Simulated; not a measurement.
# ReO6YSr2, r2SCAN: a self-consistent calculation at fixed positions

Program: an electronic-structure code (development build), plane waves with its own PAW datasets. The cell matches entry 1534232 of the Crystallography Open Database, at 1.027 times its volume per atom.

## Input

Lengths are in Å, energies in eV and positions fractional. Keys for the starting density, mixing and convergence are left out.

```yaml
crystal:
  lattice:
    - [0.0, 4.135593, 4.135593]
    - [4.135593, 0.0, 4.135593]
    - [4.135593, 4.135593, 0.0]
  atoms:
    - { symbol: Re, position: [0.0, 0.0, 0.0] }
    - { symbol: O, position: [0.75, 0.25, 0.25] }
    - { symbol: O, position: [0.25, 0.75, 0.25] }
    - { symbol: O, position: [0.25, 0.75, 0.75] }
    - { symbol: O, position: [0.75, 0.25, 0.75] }
    - { symbol: O, position: [0.25, 0.25, 0.75] }
    - { symbol: O, position: [0.75, 0.75, 0.25] }
    - { symbol: "Y", position: [0.5, 0.5, 0.5] }
    - { symbol: Sr, position: [0.25, 0.25, 0.25] }
    - { symbol: Sr, position: [0.75, 0.75, 0.75] }
kpoints:
  mp_grid: { grid: [4, 4, 4], shift: [0.0, 0.0, 0.0] }
magnetization:
  spin_polarized: false
scf:
  occupations: { method: fermi_dirac }
  lower_state_search: "off"
hamiltonian:
  pseudopotentials: { kind: paw }
  xc: r2scan
basis:
  ecutwfc: 500
```

## Result

- Free energy: -25273.1762 eV per cell, -2527.3176 eV per atom (its zero depends on the PAW datasets)
- Energy extrapolated to zero smearing: -25273.0820 eV per cell
- Valence electrons: 82
- k-points at the start of the run: 8
- Spin: not polarised

Electrons near each atom are the smooth valence density's integral over a sphere (radii in Å: Re 1.40, O 0.95, Y 1.40, Sr 1.40). The spheres may overlap, only waves up to 11 Å⁻¹ are summed, and the values aren't ionic charges.

| Atom | Electrons |
|---|---|
| Re 1 | 13.69 |
| O 2 | 5.73 |
| O 3 | 5.73 |
| O 4 | 5.73 |
| O 5 | 5.73 |
| O 6 | 5.73 |
| O 7 | 5.73 |
| Y 8 | 9.82 |
| Sr 9 | 7.94 |
| Sr 10 | 7.94 |

Long-wave Fourier components of the smooth valence density, as its integral over the cell times exp(-iG·r), in electrons:

| h k l | d, Å | Re | Im |
|---|---|---|---|
| 0 0 1 | 4.775 | 3.43 | 0.00 |
| 0 1 0 | 4.775 | 3.43 | 0.00 |
| 1 0 0 | 4.775 | 3.43 | 0.00 |
| 1 1 1 | 4.775 | 3.43 | 0.00 |
| 0 1 1 | 4.136 | 15.6 | 0.00 |
| 1 0 1 | 4.136 | 15.6 | 0.00 |
| 1 1 0 | 4.136 | 15.6 | 0.00 |
| 0 1 -1 | 2.924 | 13.0 | 0.00 |
| 1 0 -1 | 2.924 | 13.0 | 0.00 |
| 1 1 2 | 2.924 | 13.0 | 0.00 |
| 1 2 1 | 2.924 | 13.0 | 0.00 |
| 1 -1 0 | 2.924 | 13.0 | 0.00 |
| 2 1 1 | 2.924 | 13.0 | 0.00 |
| 0 1 2 | 2.494 | 2.24 | 0.00 |

This state isn't known to be the ground state.
